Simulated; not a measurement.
# Te6Br2Sn2Se, a composed functional: a self-consistent calculation at fixed positions

Program: an electronic-structure code (development build), plane waves with its own PAW datasets. The cell is a crystal's, with a point defect. It was generated, and needn't be a real material.

## Input

Lengths are in Å, energies in eV and positions fractional. Keys for the starting density, mixing and convergence are left out.

```yaml
crystal:
  lattice:
    - [7.509994, 0.016435, -0.039757]
    - [-3.740764, 6.471866, 0.203679]
    - [-3.790043, 2.36422, 7.579128]
  atoms:
    - { symbol: Te, position: [0.938563, 0.733968, 0.75566] }
    - { symbol: Te, position: [0.285032, 0.455413, 0.735328] }
    - { symbol: Te, position: [0.517362, 0.062257, 0.757795] }
    - { symbol: Te, position: [0.089941, 0.295766, 0.235803] }
    - { symbol: Te, position: [0.713564, 0.540592, 0.256952] }
    - { symbol: Te, position: [0.478945, 0.91631, 0.24855] }
    - { symbol: Br, position: [0.357654, 0.68541, 0.993909] }
    - { symbol: Br, position: [0.688689, 0.31827, 0.007824] }
    - { symbol: Sn, position: [0.057017, 0.976798, 0.164204] }
    - { symbol: Sn, position: [0.938038, 0.071774, 0.816129] }
    - { symbol: Se, position: [0.408575, 0.326603, 0.078579] }
kpoints:
  mp_grid: { grid: [3, 3, 3], shift: [0.5, 0.0, 0.5] }
magnetization:
  spin_polarized: false
scf:
  occupations: { method: fermi_dirac, width: 0.0471 }
  lower_state_search: "off"
hamiltonian:
  pseudopotentials: { kind: paw }
  xc: { exchange: r2scan, correlation: pbe }
total_charge: 2
basis:
  ecutwfc: 500
```

## Result

- Free energy: -65110.5946 eV per cell, -5919.1450 eV per atom (its zero depends on the PAW datasets)
- Energy extrapolated to zero smearing: -65110.5599 eV per cell
- Valence electrons: 152
- k-points at the start of the run: 14
- Spin: not polarised

Electrons near each atom are the smooth valence density's integral over a sphere (radii in Å: Te 1.40, Br 1.40, Sn 1.40, Se 1.40). The spheres may overlap, only waves up to 11 Å⁻¹ are summed, and the values aren't ionic charges.

| Atom | Electrons |
|---|---|
| Te 1 | 13.87 |
| Te 2 | 13.99 |
| Te 3 | 13.87 |
| Te 4 | 13.99 |
| Te 5 | 14.01 |
| Te 6 | 13.84 |
| Br 7 | 6.09 |
| Br 8 | 6.07 |
| Sn 9 | 12.24 |
| Sn 10 | 12.17 |
| Se 11 | 15.27 |

Long-wave Fourier components of the smooth valence density, as its integral over the cell times exp(-iG·r), in electrons:

| h k l | d, Å | Re | Im |
|---|---|---|---|
| 0 0 1 | 7.489 | 37.0 | -6.36 |
| 1 -1 -1 | 6.292 | 17.4 | 2.94 |
| 1 0 0 | 6.284 | -4.44 | -9.20 |
| 0 1 0 | 6.128 | 4.21 | -14.2 |
| 0 1 1 | 5.751 | -5.44 | -6.64 |
| 1 0 -1 | 5.586 | -4.58 | -13.3 |
| 1 -1 0 | 5.525 | 18.7 | -1.77 |
| 1 -1 -2 | 4.326 | 6.78 | 7.37 |
| 1 0 1 | 4.293 | -4.11 | 1.06 |
| 0 1 -1 | 4.128 | 8.69 | -16.9 |
| 0 1 2 | 3.793 | -18.9 | -0.29 |
| 2 -1 -1 | 3.755 | -9.13 | -4.18 |
| 1 1 0 | 3.749 | -7.60 | 9.30 |
| 0 0 2 | 3.744 | -62.0 | -13.0 |

This state isn't known to be the ground state.
